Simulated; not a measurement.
# Au3Y3In3, a composed functional: a self-consistent calculation at fixed positions

Program: an electronic-structure code (development build), plane waves with its own PAW datasets. The cell is strained, with displaced atoms. It was generated, and needn't be a real material.

## Input

Lengths are in Å, energies in eV and positions fractional. Keys for the starting density, mixing and convergence are left out.

```yaml
crystal:
  lattice:
    - [3.720277, 6.469944, 0.259972]
    - [-4.080335, 6.677823, 0.1237]
    - [0.069226, 0.112528, 4.014438]
  atoms:
    - { symbol: Au, position: [0.317028, 0.339037, 0.014147] }
    - { symbol: Au, position: [0.678358, 0.600265, 0.049487] }
    - { symbol: "Y", position: [0.560645, 0.38564, 0.589131] }
    - { symbol: "Y", position: [0.39988, 0.989397, 0.499545] }
    - { symbol: "Y", position: [0.978591, 0.585943, 0.447701] }
    - { symbol: Au, position: [0.979921, 0.003557, 0.523564] }
    - { symbol: In, position: [0.254886, 0.746069, 0.020052] }
    - { symbol: In, position: [0.711452, 0.061445, 0.998276] }
    - { symbol: In, position: [0.943843, 0.242454, 0.940614] }
kpoints:
  mp_grid: { grid: [3, 3, 5], shift: [0.5, 0.5, 0.0] }
magnetization:
  spin_polarized: false
scf:
  occupations: { method: fermi_dirac, width: 0.0905 }
  lower_state_search: "off"
hamiltonian:
  pseudopotentials: { kind: paw }
  xc:
    exchange: { pbe: { weight: 1.0, kappa: 1.178, mu: 0.2222 } }
    correlation: { pbe: { weight: 1.0, beta: 0.0582 } }
basis:
  ecutwfc: 420
```

## Result

- Free energy: -67908.9700 eV per cell, -7545.4411 eV per atom (its zero depends on the PAW datasets)
- Energy extrapolated to zero smearing: -67908.9075 eV per cell
- Valence electrons: 129
- k-points at the start of the run: 23
- Spin: not polarised

Electrons near each atom are the smooth valence density's integral over a sphere (radii in Å: Au 1.40, Y 1.40, In 1.40). The spheres may overlap, only waves up to 11 Å⁻¹ are summed, and the values aren't ionic charges.

| Atom | Electrons |
|---|---|
| Au 1 | 18.04 |
| Au 2 | 18.01 |
| Y 3 | 9.11 |
| Y 4 | 8.78 |
| Y 5 | 8.83 |
| Au 6 | 18.13 |
| In 7 | 11.56 |
| In 8 | 11.78 |
| In 9 | 11.81 |

Long-wave Fourier components of the smooth valence density, as its integral over the cell times exp(-iG·r), in electrons:

| h k l | d, Å | Re | Im |
|---|---|---|---|
| 0 1 0 | 6.866 | -0.63 | -9.89 |
| 1 1 0 | 6.559 | 15.1 | 0.64 |
| 1 0 0 | 6.539 | 3.28 | 4.81 |
| 0 0 1 | 4.007 | 21.8 | 0.24 |
| 1 2 0 | 3.906 | 30.5 | 8.44 |
| 1 -1 0 | 3.894 | 15.3 | 0.21 |
| 2 1 0 | 3.725 | 25.9 | 1.06 |
| 1 0 1 | 3.513 | -15.5 | 3.27 |
| 1 1 1 | 3.512 | -5.47 | 6.68 |
| 0 1 -1 | 3.464 | -28.1 | -11.3 |
| 0 1 1 | 3.458 | -10.4 | -0.73 |
| 0 2 0 | 3.433 | 10.1 | -6.83 |
| 1 1 -1 | 3.334 | -3.91 | -9.82 |
| 1 0 -1 | 3.329 | -13.4 | -1.01 |

This state isn't known to be the ground state.
